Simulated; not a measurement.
# Si2O6Li4, PBE: a self-consistent calculation at fixed positions

Program: an electronic-structure code (development build), plane waves with its own PAW datasets. The cell is a crystal's, with a point defect. It was generated, and needn't be a real material. It carries a charge of -1 e.

## Input

Lengths are in Å, energies in eV and positions fractional. Keys for the starting density, mixing and convergence are left out.

```yaml
crystal:
  lattice:
    - [0.137391, 5.560902, -0.025542]
    - [4.58843, -2.661268, -0.016117]
    - [0.028858, 0.022133, -4.829137]
  atoms:
    - { symbol: Si, position: [0.461874, 0.288777, 0.539503] }
    - { symbol: O, position: [0.535804, 0.711033, 0.046115] }
    - { symbol: O, position: [0.181413, 0.719172, 0.549515] }
    - { symbol: O, position: [0.822936, 0.276738, 0.046332] }
    - { symbol: O, position: [0.101468, 0.005995, 0.145147] }
    - { symbol: O, position: [0.903744, 0.99222, 0.646726] }
    - { symbol: Li, position: [0.483522, 0.329224, 0.002468] }
    - { symbol: Li, position: [0.522273, 0.692628, 0.487133] }
    - { symbol: Li, position: [0.159031, 0.672449, 0.996379] }
    - { symbol: Li, position: [0.831565, 0.316979, 0.503475] }
    - { symbol: Si, position: [0.155161, 0.99611, 0.467332] }
    - { symbol: O, position: [0.837593, 0.999885, 0.965461] }
kpoints:
  mp_grid: { grid: [4, 4, 4], shift: [0.0, 0.5, 0.0] }
magnetization:
  spin_polarized: true
scf:
  occupations: { method: fermi_dirac }
hamiltonian:
  pseudopotentials: { kind: paw }
  xc: pbe
total_charge: -1
basis:
  ecutwfc: 420
```

## Result

- Free energy: -5476.1805 eV per cell, -456.3484 eV per atom (its zero depends on the PAW datasets)
- Energy extrapolated to zero smearing: -5476.1481 eV per cell
- Valence electrons: 57
- k-points at the start of the run: 32
- Spin: collinear
- Total spin moment of the cell: about 0.9 μB

Electrons near each atom are the smooth valence density's integral over a sphere (radii in Å: Si 1.40, O 0.95, Li 1.40). The spheres may overlap, only waves up to 11 Å⁻¹ are summed, and the values aren't ionic charges. The spin moments are the program's own, from other spheres that don't overlap.

| Atom | Electrons | Spin moment, μB |
|---|---|---|
| Si 1 | 4.28 | 0.11 |
| O 2 | 5.55 | 0.01 |
| O 3 | 5.85 | 0.08 |
| O 4 | 5.58 | 0.02 |
| O 5 | 5.84 | 0.02 |
| O 6 | 5.85 | -0.01 |
| Li 7 | 3.56 | 0.01 |
| Li 8 | 3.49 | 0.04 |
| Li 9 | 3.18 | 0.00 |
| Li 10 | 3.41 | 0.02 |
| Si 11 | 7.54 | 0.00 |
| O 12 | 5.50 | -0.14 |

Long-wave Fourier components of the smooth valence density, as the integral over the cell of the density times exp(-iG·r), in electrons:

| h k l | d, Å | Re | Im |
|---|---|---|---|
| 1 0 0 | 4.879 | 7.21 | 2.79 |
| 0 0 1 | 4.829 | 5.24 | -0.26 |
| 1 -1 0 | 4.668 | 3.88 | 5.01 |
| 0 1 0 | 4.652 | 10.1 | 2.92 |
| 1 0 1 | 3.456 | -3.82 | 9.01 |
| 1 0 -1 | 3.409 | 1.16 | 5.59 |
| 0 1 1 | 3.370 | 0.67 | -2.42 |
| 1 -1 1 | 3.358 | 0.35 | 5.45 |
| 1 -1 -1 | 3.354 | 5.83 | 6.05 |
| 0 1 -1 | 3.331 | 3.31 | -4.15 |
| 2 -1 0 | 2.778 | -12.3 | 0.22 |
| 1 1 0 | 2.768 | 19.0 | -0.94 |
| 1 -2 0 | 2.652 | 15.8 | 0.56 |
| 2 0 0 | 2.439 | 1.27 | 0.94 |

This state isn't known to be the ground state.
